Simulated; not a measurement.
# Cs2Fe4Sb4, RPBE: a self-consistent calculation at fixed positions

Program: an electronic-structure code (development build), plane waves with its own PAW datasets. The cell is disordered. It was generated, and needn't be a real material.

## Input

Lengths are in Å, energies in eV and positions fractional. Keys for the starting density, mixing and convergence are left out.

```yaml
crystal:
  lattice:
    - [5.252864, -1.886329, 0.823999]
    - [0.814343, 6.29012, 0.01278]
    - [1.251223, -0.616733, 8.121704]
  atoms:
    - { symbol: Cs, position: [0.422227, 0.614239, 0.991182] }
    - { symbol: Cs, position: [0.937395, 0.256965, 0.769969] }
    - { symbol: Fe, position: [0.448572, 0.024666, 0.273463] }
    - { symbol: Fe, position: [0.861037, 0.735088, 0.614247] }
    - { symbol: Fe, position: [0.957712, 0.038296, 0.354992] }
    - { symbol: Fe, position: [0.069004, 0.463938, 0.385724] }
    - { symbol: Sb, position: [0.512625, 0.638739, 0.445012] }
    - { symbol: Sb, position: [0.771635, 0.408425, 0.182491] }
    - { symbol: Sb, position: [0.969143, 0.897377, 0.040404] }
    - { symbol: Sb, position: [0.479123, 0.032569, 0.594161] }
kpoints:
  mp_grid: { grid: [4, 3, 3], shift: [0.0, 0.0, 0.0] }
magnetization:
  spin_polarized: false
scf:
  occupations: { method: fermi_dirac }
  lower_state_search: "off"
hamiltonian:
  pseudopotentials: { kind: paw }
  xc: rpbe
basis:
  ecutwfc: 420
```

## Result

- Free energy: -55264.6201 eV per cell, -5526.4620 eV per atom (its zero depends on the PAW datasets)
- Energy extrapolated to zero smearing: -55264.2476 eV per cell
- Valence electrons: 142
- k-points at the start of the run: 19
- Spin: not polarised

Electrons near each atom are the smooth valence density's integral over a sphere (radii in Å: Cs 1.40, Fe 1.40, Sb 1.40). The spheres may overlap, only waves up to 11 Å⁻¹ are summed, and the values aren't ionic charges.

| Atom | Electrons |
|---|---|
| Cs 1 | 6.76 |
| Cs 2 | 6.75 |
| Fe 3 | 15.23 |
| Fe 4 | 15.17 |
| Fe 5 | 15.28 |
| Fe 6 | 15.29 |
| Sb 7 | 13.15 |
| Sb 8 | 13.16 |
| Sb 9 | 13.04 |
| Sb 10 | 13.09 |

Long-wave Fourier components of the smooth valence density, as its integral over the cell times exp(-iG·r), in electrons:

| h k l | d, Å | Re | Im |
|---|---|---|---|
| 0 0 1 | 7.833 | -31.3 | -32.1 |
| 0 1 0 | 6.198 | 11.6 | 11.2 |
| 1 0 0 | 5.248 | 11.8 | 17.5 |
| 1 0 1 | 5.151 | 4.55 | -2.11 |
| 0 1 1 | 4.894 | -10.9 | -5.75 |
| 0 1 -1 | 4.828 | 9.44 | -4.10 |
| 1 -1 0 | 4.487 | -1.69 | -0.67 |
| 1 -1 1 | 4.401 | 6.83 | -0.32 |
| 0 0 2 | 3.917 | 2.69 | 1.55 |
| 1 0 -1 | 3.849 | 6.92 | 2.37 |
| 1 0 2 | 3.735 | 19.5 | 4.44 |
| 1 1 0 | 3.652 | -10.1 | -6.13 |
| 1 1 1 | 3.632 | 16.1 | -5.95 |
| 1 -1 -1 | 3.529 | 1.92 | -18.1 |

This state isn't known to be the ground state.
